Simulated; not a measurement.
# N2V2, a composed functional: a self-consistent calculation at fixed positions

Program: an electronic-structure code (development build), plane waves with its own PAW datasets. The cell is a known structure type with other elements put in, then strained and with its atoms displaced. It was generated, and needn't be a real material.

## Input

Lengths are in Å, energies in eV and positions fractional. Keys for the starting density, mixing and convergence are left out.

```yaml
crystal:
  lattice:
    - [1.556667, 2.687653, 0.01133]
    - [-1.549838, 2.68371, 0.016086]
    - [-0.007633, 0.025404, 4.981337]
  atoms:
    - { symbol: "N", position: [0.6732, 0.625272, 0.371832], spin: 0.0 }
    - { symbol: "N", position: [0.302345, 0.337048, 0.907028], spin: 0.0 }
    - { symbol: V, position: [0.655603, 0.659147, 0.984317], spin: 2.0 }
    - { symbol: V, position: [0.357125, 0.314596, 0.497733], spin: -2.0 }
kpoints:
  mp_grid: { grid: [7, 7, 4], shift: [0, 0, 0] }
magnetization:
  spin_polarized: true
scf:
  occupations: { method: fermi_dirac }
hamiltonian:
  pseudopotentials: { kind: paw }
  xc:
    exchange: pbe
    correlation: pbe
    exx: { coeff: 0.13, omega: 0.143 }
basis:
  ecutwfc: 420
```

## Result

- Free energy: -6593.9651 eV per cell, -1648.4913 eV per atom (its zero depends on the PAW datasets)
- Energy extrapolated to zero smearing: -6593.9429 eV per cell
- Valence electrons: 36
- k-points at the start of the run: 99
- Spin: collinear
- Total spin moment of the cell: about 0.1 μB

Electrons near each atom are the smooth valence density's integral over a sphere (radii in Å: N 1.02, V 1.40). The spheres may overlap, only waves up to 11 Å⁻¹ are summed, and the values aren't ionic charges. The spin moments are the program's own, from other spheres that don't overlap.

| Atom | Electrons | Spin moment, μB |
|---|---|---|
| N 1 | 5.19 | 0.07 |
| N 2 | 5.26 | -0.08 |
| V 3 | 13.65 | 0.99 |
| V 4 | 13.18 | -0.97 |

Long-wave Fourier components of the smooth valence density, as its integral over the cell times exp(-iG·r), in electrons:

| h k l | d, Å | Re | Im |
|---|---|---|---|
| 0 0 1 | 4.981 | 0.56 | 0.17 |
| 1 0 0 | 2.692 | -11.6 | 0.18 |
| 0 1 0 | 2.686 | -11.1 | -1.03 |
| 1 1 0 | 2.686 | -9.63 | -0.88 |
| 0 0 2 | 2.491 | 15.3 | 7.24 |
| 1 1 1 | 2.374 | -2.74 | -9.38 |
| 0 1 1 | 2.372 | 1.18 | 9.04 |
| 1 0 1 | 2.371 | 3.13 | 7.29 |
| 1 0 -1 | 2.366 | -1.94 | 7.06 |
| 0 1 -1 | 2.357 | -2.85 | 8.42 |
| 1 1 -1 | 2.354 | 1.94 | -8.09 |
| 1 1 2 | 1.835 | -3.69 | -1.48 |
| 0 1 2 | 1.833 | -5.71 | -3.84 |
| 1 0 2 | 1.830 | -6.99 | -2.54 |

This state isn't known to be the ground state.
